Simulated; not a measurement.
# F10K4Sb2, r2SCAN: a self-consistent calculation at fixed positions

Program: an electronic-structure code (development build), plane waves with its own PAW datasets. The cell is disordered. It was generated, and needn't be a real material.

## Input

Lengths are in Å, energies in eV and positions fractional. Keys for the starting density, mixing and convergence are left out.

```yaml
crystal:
  lattice:
    - [7.9577, -0.530995, 1.44451]
    - [0.265361, 6.545243, 0.112684]
    - [-0.608958, -0.18981, 5.942854]
  atoms:
    - { symbol: F, position: [0.670151, 0.485317, 0.831862] }
    - { symbol: F, position: [0.21945, 0.279883, 0.219822] }
    - { symbol: F, position: [0.03454, 0.142335, 0.138925] }
    - { symbol: F, position: [0.296883, 0.094808, 0.007063] }
    - { symbol: F, position: [0.888549, 0.659342, 0.814678] }
    - { symbol: F, position: [0.134416, 0.702965, 0.995465] }
    - { symbol: F, position: [0.651247, 0.425766, 0.128974] }
    - { symbol: F, position: [0.440871, 0.268353, 0.833363] }
    - { symbol: K, position: [0.121293, 0.351111, 0.720926] }
    - { symbol: K, position: [0.355832, 0.854552, 0.584996] }
    - { symbol: K, position: [0.902676, 0.769745, 0.361789] }
    - { symbol: K, position: [0.726317, 0.049186, 0.887206] }
    - { symbol: Sb, position: [0.387761, 0.556238, 0.07392] }
    - { symbol: Sb, position: [0.812735, 0.26748, 0.385251] }
    - { symbol: F, position: [0.038321, 0.873062, 0.809204] }
    - { symbol: F, position: [0.432478, 0.913189, 0.12355] }
kpoints:
  mp_grid: { grid: [3, 3, 3], shift: [0.5, 0.0, 0.0] }
magnetization:
  spin_polarized: false
scf:
  occupations: { method: gaussian, width: 0.036 }
  lower_state_search: "off"
hamiltonian:
  pseudopotentials: { kind: paw }
  xc: r2scan
basis:
  ecutwfc: 500
```

## Result

- Free energy: -27255.1122 eV per cell, -1703.4445 eV per atom (its zero depends on the PAW datasets)
- Energy extrapolated to zero smearing: -27255.1068 eV per cell
- Valence electrons: 136
- k-points at the start of the run: 14
- Spin: not polarised

Electrons near each atom are the smooth valence density's integral over a sphere (radii in Å: F 0.96, K 1.40, Sb 1.40). The spheres may overlap, only waves up to 11 Å⁻¹ are summed, and the values aren't ionic charges.

| Atom | Electrons |
|---|---|
| F 1 | 6.60 |
| F 2 | 6.63 |
| F 3 | 6.62 |
| F 4 | 6.59 |
| F 5 | 6.55 |
| F 6 | 6.66 |
| F 7 | 6.66 |
| F 8 | 6.62 |
| K 9 | 7.82 |
| K 10 | 7.79 |
| K 11 | 7.82 |
| K 12 | 7.82 |
| Sb 13 | 12.62 |
| Sb 14 | 12.82 |
| F 15 | 6.61 |
| F 16 | 6.65 |

Long-wave Fourier components of the smooth valence density, as the integral over the cell of the density times exp(-iG·r), in electrons:

| h k l | d, Å | Re | Im |
|---|---|---|---|
| 1 0 0 | 8.078 | 3.84 | -6.28 |
| 0 1 0 | 6.549 | -5.22 | -8.91 |
| 0 0 1 | 5.957 | 34.8 | -1.12 |
| 1 -1 0 | 5.141 | 1.16 | -10.3 |
| 1 1 0 | 5.035 | 12.2 | -3.01 |
| 1 0 1 | 4.986 | -14.5 | -13.5 |
| 1 0 -1 | 4.623 | -11.9 | -17.7 |
| 0 1 -1 | 4.445 | 5.58 | 1.68 |
| 0 1 1 | 4.370 | -14.2 | 1.78 |
| 2 0 0 | 4.039 | -6.94 | 15.4 |
| 1 -1 1 | 4.020 | 28.0 | -7.28 |
| 1 1 1 | 3.916 | -7.78 | -0.79 |
| 1 1 -1 | 3.779 | 17.9 | 16.4 |
| 1 -1 -1 | 3.775 | -1.26 | -6.71 |

This state isn't known to be the ground state.
